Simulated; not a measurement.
# Pd5Ce, PBEsol: a self-consistent calculation at fixed positions

Program: an electronic-structure code (development build), plane waves with its own PAW datasets. The cell is a slab in vacuum. It was generated, and needn't be a real material.

## Input

Lengths are in Å, energies in eV and positions fractional. Keys for the starting density, mixing and convergence are left out.

```yaml
crystal:
  lattice:
    - [5.296777, 0.0, 0.0]
    - [2.65506, 4.610342, 0.0]
    - [0.0, 0.0, 19.12581473]
  atoms:
    - { symbol: Pd, position: [0.330209, 0.297613, 0.55557449] }
    - { symbol: Pd, position: [0.662864, 0.650051, 0.54162533] }
    - { symbol: Ce, position: [0.978739, 0.020101, 0.54869937] }
    - { symbol: Pd, position: [0.464472, 0.513525, 0.44442551] }
    - { symbol: Pd, position: [0.53462, 0.025475, 0.44485383] }
    - { symbol: Pd, position: [0.99763, 0.456811, 0.45368304] }
kpoints:
  mp_grid: { grid: [4, 4, 1], shift: [0.5, 0.0, 0.0] }
magnetization:
  spin_polarized: false
scf:
  occupations: { method: gaussian, width: 0.0907 }
  lower_state_search: "off"
hamiltonian:
  pseudopotentials: { kind: paw }
  xc: pbesol
efield:
  axis: 3
  dipole_correction: true
basis:
  ecutwfc: 420
```

## Result

- Free energy: -41014.4722 eV per cell, -6835.7454 eV per atom (its zero depends on the PAW datasets)
- Energy extrapolated to zero smearing: -41014.4538 eV per cell
- Valence electrons: 102
- k-points at the start of the run: 8
- Spin: not polarised

Electrons near each atom are the smooth valence density's integral over a sphere (radii in Å: Pd 1.40, Ce 1.40). The spheres may overlap, only waves up to 11 Å⁻¹ are summed, and the values aren't ionic charges.

| Atom | Electrons |
|---|---|
| Pd 1 | 17.38 |
| Pd 2 | 17.58 |
| Ce 3 | 9.29 |
| Pd 4 | 17.42 |
| Pd 5 | 17.41 |
| Pd 6 | 17.56 |

Long-wave Fourier components of the smooth valence density, as the integral over the cell of the density times exp(-iG·r), in electrons:

| h k l | d, Å | Re | Im |
|---|---|---|---|
| 0 0 1 | 19.126 | -95.5 | -3.08 |
| 0 0 2 | 9.563 | 77.6 | 5.70 |
| 0 0 3 | 6.375 | -52.2 | -7.44 |
| 0 0 4 | 4.782 | 24.4 | 7.98 |
| 0 1 0 | 4.610 | -20.0 | -8.23 |
| 1 1 0 | 4.596 | -21.8 | 0.32 |
| 1 0 0 | 4.590 | -21.5 | 0.84 |
| 0 1 1 | 4.482 | 19.5 | 9.96 |
| 0 1 -1 | 4.482 | 18.5 | 4.89 |
| 1 1 1 | 4.469 | 21.8 | 0.96 |
| 1 1 -1 | 4.469 | 19.4 | -0.72 |
| 1 0 1 | 4.463 | 20.8 | 2.10 |
| 1 0 -1 | 4.463 | 19.0 | -4.33 |
| 0 1 2 | 4.153 | -17.0 | -9.81 |

This state isn't known to be the ground state. Spin polarisation was switched off, and a magnetic state may lie much lower.
